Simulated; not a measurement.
# Ba2Zn2S2O2, PBE0: a self-consistent calculation at fixed positions

Program: an electronic-structure code (development build), plane waves with its own PAW datasets. The cell is strained, with displaced atoms. It was generated, and needn't be a real material.

## Input

Lengths are in Å, energies in eV and positions fractional. Keys for the starting density, mixing and convergence are left out.

```yaml
crystal:
  lattice:
    - [3.918817, 0.019774, 0.018144]
    - [1.927331, -6.361824, 0.020201]
    - [-0.028016, 0.010593, -6.026815]
  atoms:
    - { symbol: Ba, position: [0.313038, 0.222242, 0.736341] }
    - { symbol: Ba, position: [0.609855, 0.79335, 0.252682] }
    - { symbol: Zn, position: [0.121315, 0.793669, 0.740178] }
    - { symbol: Zn, position: [0.933311, 0.207878, 0.276647] }
    - { symbol: S, position: [0.705126, 0.635086, 0.776567] }
    - { symbol: S, position: [0.282584, 0.388462, 0.260645] }
    - { symbol: O, position: [0.029868, 0.996898, 0.995342] }
    - { symbol: O, position: [0.003101, 0.968984, 0.505695] }
kpoints:
  mp_grid: { grid: [3, 2, 2], shift: [0, 0, 0] }
magnetization:
  spin_polarized: false
scf:
  occupations: { method: fermi_dirac, width: 0.0123 }
hamiltonian:
  pseudopotentials: { kind: paw }
  xc: pbe0
basis:
  ecutwfc: 420
```

## Result

The hybrid ran on the mesh above. Its free energy and density were then corrected to a 5×3×3 mesh, by adding the change that a PBE run showed between the two meshes.

- Free energy: -21493.7562 eV per cell, -2686.7195 eV per atom (its zero depends on the PAW datasets)
- Valence electrons: 68
- k-points at the start of the run: 8
- Spin: not polarised

Electrons near each atom are the smooth valence density's integral over a sphere (radii in Å: Ba 1.40, Zn 1.40, S 1.32, O 0.95). The spheres may overlap, only waves up to 11 Å⁻¹ are summed, and the values aren't ionic charges.

| Atom | Electrons |
|---|---|
| Ba 1 | 7.40 |
| Ba 2 | 7.41 |
| Zn 3 | 12.18 |
| Zn 4 | 11.64 |
| S 5 | 5.56 |
| S 6 | 5.56 |
| O 7 | 5.66 |
| O 8 | 5.75 |

Long-wave Fourier components of the smooth valence density, as the integral over the cell of the density times exp(-iG·r), in electrons:

| h k l | d, Å | Re | Im |
|---|---|---|---|
| 0 1 0 | 6.371 | 13.2 | 1.65 |
| 0 0 1 | 6.027 | -2.64 | 0.44 |
| 0 1 -1 | 4.386 | 12.8 | 0.80 |
| 0 1 1 | 4.370 | -14.4 | 1.50 |
| 1 0 0 | 3.756 | 18.1 | -5.17 |
| 1 1 0 | 3.735 | 11.6 | -4.04 |
| 1 0 -1 | 3.199 | -11.4 | -0.06 |
| 1 1 -1 | 3.189 | 7.82 | -3.08 |
| 0 2 0 | 3.186 | -12.4 | 2.81 |
| 1 0 1 | 3.176 | 7.93 | -0.07 |
| 1 1 1 | 3.161 | -10.1 | 0.23 |
| 0 0 2 | 3.013 | -19.1 | 2.47 |
| 1 -1 0 | 2.895 | 12.0 | 0.67 |
| 1 2 0 | 2.866 | 7.67 | 1.91 |

This state isn't known to be the ground state.
